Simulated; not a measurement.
# UFe3B2, r2SCAN: a self-consistent calculation at fixed positions

Program: an electronic-structure code (development build), plane waves with its own PAW datasets. The cell matches entry 1510697 of the Crystallography Open Database, at 1.024 times its volume per atom.

## Input

Lengths are in Å, energies in eV and positions fractional. Keys for the starting density, mixing and convergence are left out.

```yaml
crystal:
  lattice:
    - [2.545836, 4.409513, 0.0]
    - [-2.545836, 4.409513, 0.0]
    - [0.0, 0.0, 3.021133]
  atoms:
    - { symbol: U, position: [0.0, 0.0, 0.0] }
    - { symbol: Fe, position: [0.5, 0.5, 0.5] }
    - { symbol: Fe, position: [0.5, 0.0, 0.5] }
    - { symbol: Fe, position: [0.0, 0.5, 0.5] }
    - { symbol: B, position: [0.3333, 0.3334, 0.0] }
    - { symbol: B, position: [0.6666, 0.6667, 0.0] }
kpoints:
  mp_grid: { grid: [4, 4, 6], shift: [0.0, 0.0, 0.0] }
magnetization:
  spin_polarized: false
scf:
  occupations: { method: fermi_dirac }
  lower_state_search: standard
hamiltonian:
  pseudopotentials: { kind: paw }
  xc: r2scan
basis:
  ecutwfc: 500
```

## Result

- Free energy: -27870.7214 eV per cell, -4645.1202 eV per atom (its zero depends on the PAW datasets)
- Energy extrapolated to zero smearing: -27870.6455 eV per cell
- Valence electrons: 68
- k-points at the start of the run: 28
- Spin: not polarised

Electrons near each atom are the smooth valence density's integral over a sphere (radii in Å: U 1.40, Fe 1.40, B 1.15). The spheres may overlap, only waves up to 11 Å⁻¹ are summed, and the values aren't ionic charges.

| Atom | Electrons |
|---|---|
| U 1 | 10.98 |
| Fe 2 | 16.43 |
| Fe 3 | 16.43 |
| Fe 4 | 16.43 |
| B 5 | 3.06 |
| B 6 | 3.06 |

Long-wave Fourier components of the smooth valence density, as the integral over the cell of the density times exp(-iG·r), in electrons:

| h k l | d, Å | Re | Im |
|---|---|---|---|
| 1 0 0 | 4.410 | -6.86 | 0.00 |
| 0 1 0 | 4.410 | -6.86 | 0.00 |
| 1 1 0 | 4.410 | -6.86 | 0.00 |
| 0 0 1 | 3.021 | -26.4 | 0.00 |
| 1 -1 0 | 2.546 | -4.49 | 0.00 |
| 1 2 0 | 2.546 | -4.49 | 0.00 |
| 2 1 0 | 2.546 | -4.49 | 0.00 |
| 0 1 1 | 2.492 | 12.8 | 0.00 |
| 0 1 -1 | 2.492 | 12.8 | 0.00 |
| 1 0 1 | 2.492 | 12.8 | 0.00 |
| 1 0 -1 | 2.492 | 12.8 | 0.00 |
| 1 1 1 | 2.492 | 12.8 | 0.00 |
| 1 1 -1 | 2.492 | 12.8 | 0.00 |
| 2 0 0 | 2.205 | 29.3 | 0.00 |

This state isn't known to be the ground state. Spin polarisation was switched off, and a magnetic state may lie much lower.
